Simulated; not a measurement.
# RhF3, PBE +U: a self-consistent calculation at fixed positions

Program: an electronic-structure code (development build), plane waves with its own PAW datasets. The cell is a known structure type with other elements put in, at an estimated volume. It was generated, and needn't be a real material.

## Input

Lengths are in Å, energies in eV and positions fractional. Keys for the starting density, mixing and convergence are left out.

```yaml
crystal:
  lattice:
    - [3.96918203, 0.0, 0.0]
    - [0.0, 3.96918203, 0.0]
    - [0.0, 0.0, 3.96918203]
  atoms:
    - { symbol: Rh, position: [0.0, 0.0, 0.0], spin: 4.0 }
    - { symbol: F, position: [0.5, 0.0, 0.0] }
    - { symbol: F, position: [0.0, 0.5, 0.0] }
    - { symbol: F, position: [0.0, 0.0, 0.5] }
kpoints:
  mp_grid: { grid: [5, 5, 5], shift: [0.0, 0.0, 0.0] }
magnetization:
  spin_polarized: true
scf:
  occupations: { method: fermi_dirac, width: 0.0387 }
hamiltonian:
  pseudopotentials: { kind: paw }
  xc: pbe
  hubbard:
    projectors: all-electron-ortho-atomic
    sites: [{ species: Rh, l: d, u_eff: 1.21 }]
basis:
  ecutwfc: 420
```

## Result

- Free energy: -8824.3645 eV per cell, -2206.0911 eV per atom (its zero depends on the PAW datasets)
- Energy extrapolated to zero smearing: -8824.3572 eV per cell
- Valence electrons: 38
- k-points at the start of the run: 10
- Spin: collinear
- Total spin moment of the cell: about -0.2 μB

Electrons near each atom are the smooth valence density's integral over a sphere (radii in Å: Rh 1.40, F 0.96). The spheres may overlap, only waves up to 11 Å⁻¹ are summed, and the values aren't ionic charges. The spin moments are the program's own, from other spheres that don't overlap.

| Atom | Electrons | Spin moment, μB |
|---|---|---|
| Rh 1 | 16.44 | -0.12 |
| F 2 | 6.72 | -0.02 |
| F 3 | 6.72 | -0.02 |
| F 4 | 6.72 | -0.02 |

Eigenvalues of the Hubbard occupation matrices (spin up; spin down):

- Rh 1 4d: 0.34 0.34 0.95 0.95 0.95; 0.34 0.34 0.99 0.99 0.99

Long-wave Fourier components of the smooth valence density, as the integral over the cell of the density times exp(-iG·r), in electrons:

| h k l | d, Å | Re | Im |
|---|---|---|---|
| 0 0 1 | 3.969 | 18.5 | 0.00 |
| 0 1 0 | 3.969 | 18.5 | 0.00 |
| 1 0 0 | 3.969 | 18.5 | 0.00 |
| 0 1 1 | 2.807 | 4.64 | 0.00 |
| 0 1 -1 | 2.807 | 4.64 | 0.00 |
| 1 0 1 | 2.807 | 4.64 | 0.00 |
| 1 0 -1 | 2.807 | 4.64 | 0.00 |
| 1 1 0 | 2.807 | 4.64 | 0.00 |
| 1 -1 0 | 2.807 | 4.64 | 0.00 |
| 1 1 1 | 2.292 | -5.46 | 0.00 |
| 1 1 -1 | 2.292 | -5.46 | 0.00 |
| 1 -1 1 | 2.292 | -5.46 | 0.00 |
| 1 -1 -1 | 2.292 | -5.46 | 0.00 |
| 0 0 2 | 1.985 | 18.4 | 0.00 |

This state isn't known to be the ground state.
